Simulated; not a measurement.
# Au4In2Ge4, PBE: a self-consistent calculation at fixed positions

Program: an electronic-structure code (development build), plane waves with its own PAW datasets. The cell is a known structure type with other elements put in, at an estimated volume. It was generated, and needn't be a real material.

## Input

Lengths are in Å, energies in eV and positions fractional. Keys for the starting density, mixing and convergence are left out.

```yaml
crystal:
  lattice:
    - [7.00898, 0.0, 0.0]
    - [0.0, 7.00898, 0.0]
    - [0.0, 0.0, 4.018384]
  atoms:
    - { symbol: Au, position: [0.17773, 0.67773, 0.5] }
    - { symbol: Au, position: [0.32227, 0.17773, 0.5] }
    - { symbol: Au, position: [0.82227, 0.32227, 0.5] }
    - { symbol: Au, position: [0.67773, 0.82227, 0.5] }
    - { symbol: In, position: [0.0, 0.0, 0.0] }
    - { symbol: In, position: [0.5, 0.5, 0.0] }
    - { symbol: Ge, position: [0.37749, 0.87749, 0.0] }
    - { symbol: Ge, position: [0.12251, 0.37749, 0.0] }
    - { symbol: Ge, position: [0.62251, 0.12251, 0.0] }
    - { symbol: Ge, position: [0.87749, 0.62251, 0.0] }
kpoints:
  mp_grid: { grid: [3, 3, 5], shift: [0.0, 0.0, 0.5] }
magnetization:
  spin_polarized: false
scf:
  occupations: { method: fermi_dirac }
  lower_state_search: "off"
hamiltonian:
  pseudopotentials: { kind: paw }
  xc: pbe
basis:
  ecutwfc: 420
```

## Result

- Free energy: -80970.7946 eV per cell, -8097.0795 eV per atom (its zero depends on the PAW datasets)
- Energy extrapolated to zero smearing: -80970.7215 eV per cell
- Valence electrons: 158
- k-points at the start of the run: 9
- Spin: not polarised

Electrons near each atom are the smooth valence density's integral over a sphere (radii in Å: Au 1.40, In 1.40, Ge 1.40). The spheres may overlap, only waves up to 11 Å⁻¹ are summed, and the values aren't ionic charges.

| Atom | Electrons |
|---|---|
| Au 1 | 17.77 |
| Au 2 | 17.77 |
| Au 3 | 17.77 |
| Au 4 | 17.77 |
| In 5 | 11.46 |
| In 6 | 11.46 |
| Ge 7 | 12.89 |
| Ge 8 | 12.89 |
| Ge 9 | 12.89 |
| Ge 10 | 12.89 |

Long-wave Fourier components of the smooth valence density, as its integral over the cell times exp(-iG·r), in electrons:

| h k l | d, Å | Re | Im |
|---|---|---|---|
| 1 1 0 | 4.956 | -16.1 | 0.00 |
| 1 -1 0 | 4.956 | -16.1 | 0.00 |
| 0 0 1 | 4.018 | 5.53 | 0.00 |
| 0 2 0 | 3.505 | -14.3 | 0.00 |
| 2 0 0 | 3.505 | -14.3 | 0.00 |
| 1 2 0 | 3.135 | -7.01 | 0.00 |
| 1 -2 0 | 3.135 | 7.01 | 0.00 |
| 2 1 0 | 3.135 | 7.01 | 0.00 |
| 2 -1 0 | 3.135 | -7.01 | 0.00 |
| 1 1 1 | 3.121 | 4.60 | 0.00 |
| 1 1 -1 | 3.121 | 4.60 | 0.00 |
| 1 -1 1 | 3.121 | 4.60 | 0.00 |
| 1 -1 -1 | 3.121 | 4.60 | 0.00 |
| 0 2 1 | 2.641 | 39.9 | 0.00 |

This state isn't known to be the ground state.
